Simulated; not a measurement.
# Na2H2, r2SCAN: a self-consistent calculation at fixed positions

Program: an electronic-structure code (development build), plane waves with its own PAW datasets. The cell is strained, with displaced atoms. It was generated, and needn't be a real material.

## Input

Lengths are in Å, energies in eV and positions fractional. Keys for the starting density, mixing and convergence are left out.

```yaml
crystal:
  lattice:
    - [-2.40676, 4.816291, 2.409985]
    - [2.431044, 0.005688, 2.422892]
    - [2.441084, 2.427484, -0.004352]
  atoms:
    - { symbol: Na, position: [0.962448, 0.984933, 0.064465] }
    - { symbol: Na, position: [0.4735, 0.503775, 0.026512] }
    - { symbol: H, position: [0.262229, 0.689028, 0.50581] }
    - { symbol: H, position: [0.741441, 0.2362, 0.525619] }
kpoints:
  mp_grid: { grid: [3, 6, 6], shift: [0.5, 0.5, 0.5] }
magnetization:
  spin_polarized: false
scf:
  occupations: { method: fermi_dirac }
  lower_state_search: "off"
hamiltonian:
  pseudopotentials: { kind: paw }
  xc: r2scan
basis:
  ecutwfc: 500
```

## Result

- Free energy: -3010.1845 eV per cell, -752.5461 eV per atom (its zero depends on the PAW datasets)
- Energy extrapolated to zero smearing: -3010.1845 eV per cell
- Valence electrons: 20
- k-points at the start of the run: 54
- Spin: not polarised

Electrons near each atom are the smooth valence density's integral over a sphere (radii in Å: Na 1.40, H 0.66). The spheres may overlap, only waves up to 11 Å⁻¹ are summed, and the values aren't ionic charges.

| Atom | Electrons |
|---|---|
| Na 1 | 8.26 |
| Na 2 | 8.29 |
| H 3 | 0.64 |
| H 4 | 0.64 |

Long-wave Fourier components of the smooth valence density, as its integral over the cell times exp(-iG·r), in electrons:

| h k l | d, Å | Re | Im |
|---|---|---|---|
| 1 0 0 | 5.568 | -0.26 | 0.53 |
| 0 1 1 | 2.935 | 0.15 | -0.72 |
| 1 0 1 | 2.927 | -0.09 | -1.11 |
| 0 1 0 | 2.923 | -0.27 | 0.72 |
| 0 0 1 | 2.809 | 10.8 | -3.48 |
| 1 1 1 | 2.803 | 11.4 | -0.83 |
| 1 -1 0 | 2.794 | 11.3 | 2.52 |
| 2 0 0 | 2.784 | 10.3 | 5.09 |
| 1 -1 -1 | 2.430 | 12.1 | 5.07 |
| 1 1 0 | 2.422 | 13.0 | 3.11 |
| 2 0 1 | 2.416 | 13.3 | 1.24 |
| 1 0 -1 | 2.229 | -0.69 | 1.58 |
| 2 1 1 | 2.219 | -0.11 | 0.09 |
| 2 -1 0 | 2.216 | 0.24 | 0.03 |

This state isn't known to be the ground state.
